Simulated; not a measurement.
# LuAl2, PBE: a self-consistent calculation at fixed positions

Program: an electronic-structure code (development build), plane waves with its own PAW datasets. The cell is a known structure type with other elements put in, then strained and with its atoms displaced. It was generated, and needn't be a real material.

## Input

Lengths are in Å, energies in eV and positions fractional. Keys for the starting density, mixing and convergence are left out.

```yaml
crystal:
  lattice:
    - [3.776573, -0.030269, 0.090364]
    - [-1.9145, 3.21376, -0.079504]
    - [0.097593, -0.042802, 4.059038]
  atoms:
    - { symbol: Lu, position: [0.037639, 0.073848, 0.002914] }
    - { symbol: Al, position: [0.366392, 0.705112, 0.467384] }
    - { symbol: Al, position: [0.711889, 0.362191, 0.524971] }
kpoints:
  mp_grid: { grid: [6, 6, 5], shift: [0.5, 0.5, 0.5] }
magnetization:
  spin_polarized: false
scf:
  occupations: { method: fermi_dirac }
  lower_state_search: "off"
hamiltonian:
  pseudopotentials: { kind: paw }
  xc: pbe
basis:
  ecutwfc: 420
```

## Result

- Free energy: -15805.8871 eV per cell, -5268.6290 eV per atom (its zero depends on the PAW datasets)
- Energy extrapolated to zero smearing: -15805.8617 eV per cell
- Valence electrons: 31
- k-points at the start of the run: 90
- Spin: not polarised

Electrons near each atom are the smooth valence density's integral over a sphere (radii in Å: Lu 1.40, Al 1.40). The spheres may overlap, only waves up to 11 Å⁻¹ are summed, and the values aren't ionic charges.

| Atom | Electrons |
|---|---|
| Lu 1 | 23.10 |
| Al 2 | 2.96 |
| Al 3 | 2.95 |

Long-wave Fourier components of the smooth valence density, as its integral over the cell times exp(-iG·r), in electrons:

| h k l | d, Å | Re | Im |
|---|---|---|---|
| 0 0 1 | 4.055 | 17.3 | -0.44 |
| 1 -1 0 | 3.272 | 16.7 | 4.12 |
| 1 0 0 | 3.228 | 16.8 | -4.03 |
| 0 1 0 | 3.198 | 15.3 | -7.85 |
| 1 -1 1 | 2.614 | 15.8 | 3.25 |
| 1 0 1 | 2.564 | 15.1 | -3.94 |
| 0 1 -1 | 2.537 | 14.0 | -6.65 |
| 1 0 -1 | 2.489 | 15.0 | -3.32 |
| 0 1 1 | 2.486 | 13.6 | -7.03 |
| 1 -1 -1 | 2.484 | 14.8 | 3.65 |
| 0 0 2 | 2.027 | 12.5 | -0.46 |
| 2 -1 0 | 1.887 | 11.4 | 0.00 |
| 1 -2 0 | 1.869 | 8.60 | 7.37 |
| 1 1 0 | 1.844 | 8.38 | -7.21 |

This state isn't known to be the ground state.
